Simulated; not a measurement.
# Pt3Dy, PBE: a self-consistent calculation at fixed positions

Program: an electronic-structure code (development build), plane waves with its own PAW datasets. The cell is a known structure type with other elements put in, then strained and with its atoms displaced. It was generated, and needn't be a real material.

## Input

Lengths are in Å, energies in eV and positions fractional. Keys for the starting density, mixing and convergence are left out.

```yaml
crystal:
  lattice:
    - [4.211566, -0.001704, -0.016679]
    - [-0.001704, 4.153102, 0.005513]
    - [-0.016679, 0.005513, 4.194085]
  atoms:
    - { symbol: Pt, position: [0.996122, 0.483808, 0.540428] }
    - { symbol: Pt, position: [0.497133, 0.039973, 0.453934] }
    - { symbol: Pt, position: [0.468994, 0.497276, 0.981325] }
    - { symbol: Dy, position: [0.994805, 0.043862, 0.964699] }
kpoints:
  mp_grid: { grid: [4, 4, 4], shift: [0.5, 0.0, 0.0] }
magnetization:
  spin_polarized: false
scf:
  occupations: { method: fermi_dirac }
  lower_state_search: "off"
hamiltonian:
  pseudopotentials: { kind: paw }
  xc: pbe
basis:
  ecutwfc: 420
```

## Result

- Free energy: -48173.3258 eV per cell, -12043.3314 eV per atom (its zero depends on the PAW datasets)
- Energy extrapolated to zero smearing: -48172.9004 eV per cell
- Valence electrons: 74
- k-points at the start of the run: 32
- Spin: not polarised

Electrons near each atom are the smooth valence density's integral over a sphere (radii in Å: Pt 1.40, Dy 1.40). The spheres may overlap, only waves up to 11 Å⁻¹ are summed, and the values aren't ionic charges.

| Atom | Electrons |
|---|---|
| Pt 1 | 16.99 |
| Pt 2 | 16.91 |
| Pt 3 | 16.94 |
| Dy 4 | 18.15 |

Long-wave Fourier components of the smooth valence density, as the integral over the cell of the density times exp(-iG·r), in electrons:

| h k l | d, Å | Re | Im |
|---|---|---|---|
| 1 0 0 | 4.212 | 1.87 | -2.09 |
| 0 0 1 | 4.194 | 2.16 | 4.54 |
| 0 1 0 | 4.153 | 0.69 | -9.22 |
| 1 0 -1 | 2.984 | 1.62 | -9.13 |
| 1 0 1 | 2.960 | 1.68 | 5.57 |
| 1 -1 0 | 2.958 | 1.45 | 3.70 |
| 1 1 0 | 2.956 | 1.55 | 0.35 |
| 0 1 1 | 2.955 | 1.77 | -4.18 |
| 0 1 -1 | 2.947 | 1.17 | 4.33 |
| 1 -1 -1 | 2.426 | 36.0 | 2.76 |
| 1 1 -1 | 2.420 | 33.2 | -4.99 |
| 1 1 1 | 2.412 | 35.4 | 1.92 |
| 1 -1 1 | 2.409 | 32.3 | 9.48 |
| 2 0 0 | 2.106 | 29.4 | 3.83 |

This state isn't known to be the ground state. Spin polarisation was switched off, and a magnetic state may lie much lower.
